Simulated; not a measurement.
# Cs2I2Ag2Be2, PBE: a self-consistent calculation at fixed positions

Program: an electronic-structure code (development build), plane waves with its own PAW datasets. The cell is a known structure type with other elements put in, then strained and with its atoms displaced. It was generated, and needn't be a real material.

## Input

Lengths are in Å, energies in eV and positions fractional. Keys for the starting density, mixing and convergence are left out.

```yaml
crystal:
  lattice:
    - [4.671393, -0.048638, 0.005938]
    - [2.414532, -7.858916, -0.05302]
    - [-0.009389, -0.054614, -7.263015]
  atoms:
    - { symbol: Cs, position: [0.425546, 0.191072, 0.232245] }
    - { symbol: Cs, position: [0.621595, 0.79245, 0.731974] }
    - { symbol: I, position: [0.327747, 0.376539, 0.749379] }
    - { symbol: I, position: [0.716427, 0.560121, 0.241876] }
    - { symbol: Ag, position: [0.901341, 0.228348, 0.733301] }
    - { symbol: Ag, position: [0.113984, 0.791751, 0.256978] }
    - { symbol: Be, position: [0.014998, 0.995046, 0.491858] }
    - { symbol: Be, position: [0.94895, 0.001521, 0.99426] }
kpoints:
  mp_grid: { grid: [4, 3, 3], shift: [0.5, 0.0, 0.0] }
magnetization:
  spin_polarized: false
scf:
  occupations: { method: fermi_dirac }
  lower_state_search: "off"
hamiltonian:
  pseudopotentials: { kind: paw }
  xc: pbe
basis:
  ecutwfc: 420
```

## Result

- Free energy: -41732.4366 eV per cell, -5216.5546 eV per atom (its zero depends on the PAW datasets)
- Energy extrapolated to zero smearing: -41732.3913 eV per cell
- Valence electrons: 94
- k-points at the start of the run: 18
- Spin: not polarised

Electrons near each atom are the smooth valence density's integral over a sphere (radii in Å: Cs 1.40, I 1.40, Ag 1.40, Be 1.31). The spheres may overlap, only waves up to 11 Å⁻¹ are summed, and the values aren't ionic charges.

| Atom | Electrons |
|---|---|
| Cs 1 | 6.70 |
| Cs 2 | 6.69 |
| I 3 | 15.19 |
| I 4 | 15.10 |
| Ag 5 | 18.14 |
| Ag 6 | 18.03 |
| Be 7 | 1.46 |
| Be 8 | 1.37 |

Long-wave Fourier components of the smooth valence density, as its integral over the cell times exp(-iG·r), in electrons:

| h k l | d, Å | Re | Im |
|---|---|---|---|
| 0 1 0 | 7.833 | -10.7 | -5.34 |
| 0 0 1 | 7.262 | -1.92 | -0.14 |
| 0 1 1 | 5.365 | 35.0 | 0.38 |
| 0 1 -1 | 5.287 | -36.9 | -0.43 |
| 1 1 0 | 4.501 | 11.6 | -1.95 |
| 1 0 0 | 4.451 | 9.33 | 1.58 |
| 0 2 0 | 3.916 | -23.1 | 6.60 |
| 1 1 1 | 3.829 | -1.38 | -3.04 |
| 1 1 -1 | 3.823 | -1.97 | 5.06 |
| 1 0 -1 | 3.807 | -1.55 | 1.57 |
| 1 0 1 | 3.784 | -2.39 | -1.61 |
| 0 0 2 | 3.631 | -57.9 | -4.70 |
| 1 2 0 | 3.517 | 6.74 | 6.65 |
| 0 2 1 | 3.469 | -10.3 | -10.7 |

This state isn't known to be the ground state.
